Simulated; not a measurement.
# H2Si2Ga2Ca2, PBE: a self-consistent calculation at fixed positions

Program: an electronic-structure code (development build), plane waves with its own PAW datasets. The cell is strained, with displaced atoms. It was generated, and needn't be a real material.

## Input

Lengths are in Å, energies in eV and positions fractional. Keys for the starting density, mixing and convergence are left out.

```yaml
crystal:
  lattice:
    - [4.335733, -0.047066, -4.955178]
    - [-2.160136, 3.560856, 0.041652]
    - [4.196696, -0.015354, 4.835749]
  atoms:
    - { symbol: H, position: [0.376945, 0.320908, 0.285574] }
    - { symbol: H, position: [0.866351, 0.333797, 0.791087] }
    - { symbol: Si, position: [0.462009, 0.655728, 0.878808] }
    - { symbol: Si, position: [0.937121, 0.615326, 0.376702] }
    - { symbol: Ga, position: [0.06385, 0.376938, 0.631222] }
    - { symbol: Ga, position: [0.561613, 0.346084, 0.100452] }
    - { symbol: Ca, position: [0.999669, 0.986174, 0.008731] }
    - { symbol: Ca, position: [0.477926, 0.970016, 0.481073] }
kpoints:
  mp_grid: { grid: [3, 5, 3], shift: [0.0, 0.0, 0.0] }
magnetization:
  spin_polarized: false
scf:
  occupations: { method: fermi_dirac }
  lower_state_search: "off"
hamiltonian:
  pseudopotentials: { kind: paw }
  xc: pbe
basis:
  ecutwfc: 420
```

## Result

- Free energy: -12505.5587 eV per cell, -1563.1948 eV per atom (its zero depends on the PAW datasets)
- Energy extrapolated to zero smearing: -12505.5484 eV per cell
- Valence electrons: 56
- k-points at the start of the run: 23
- Spin: not polarised

Electrons near each atom are the smooth valence density's integral over a sphere (radii in Å: H 0.66, Si 1.40, Ga 1.40, Ca 1.40). The spheres may overlap, only waves up to 11 Å⁻¹ are summed, and the values aren't ionic charges.

| Atom | Electrons |
|---|---|
| H 1 | 0.66 |
| H 2 | 0.66 |
| Si 3 | 3.33 |
| Si 4 | 3.27 |
| Ga 5 | 12.18 |
| Ga 6 | 12.23 |
| Ca 7 | 8.39 |
| Ca 8 | 8.37 |

Long-wave Fourier components of the smooth valence density, as its integral over the cell times exp(-iG·r), in electrons:

| h k l | d, Å | Re | Im |
|---|---|---|---|
| 1 0 0 | 5.891 | -0.14 | -0.80 |
| 0 0 1 | 5.775 | 1.56 | 0.19 |
| 1 0 -1 | 4.894 | -8.67 | -5.26 |
| 1 -1 0 | 3.856 | -1.96 | -0.84 |
| 0 1 -1 | 3.803 | 0.43 | 0.49 |
| 1 -1 1 | 3.679 | 2.52 | -16.8 |
| 1 0 1 | 3.631 | 1.48 | 17.4 |
| 0 1 0 | 3.545 | -3.13 | -12.2 |
| 2 0 -1 | 2.999 | -0.07 | -2.23 |
| 2 -1 0 | 2.980 | 11.2 | 15.2 |
| 1 0 -2 | 2.953 | -2.72 | 2.80 |
| 2 0 0 | 2.945 | 25.1 | -8.66 |
| 0 1 -2 | 2.902 | 24.3 | -9.47 |
| 0 0 2 | 2.887 | 11.4 | -14.1 |

This state isn't known to be the ground state.
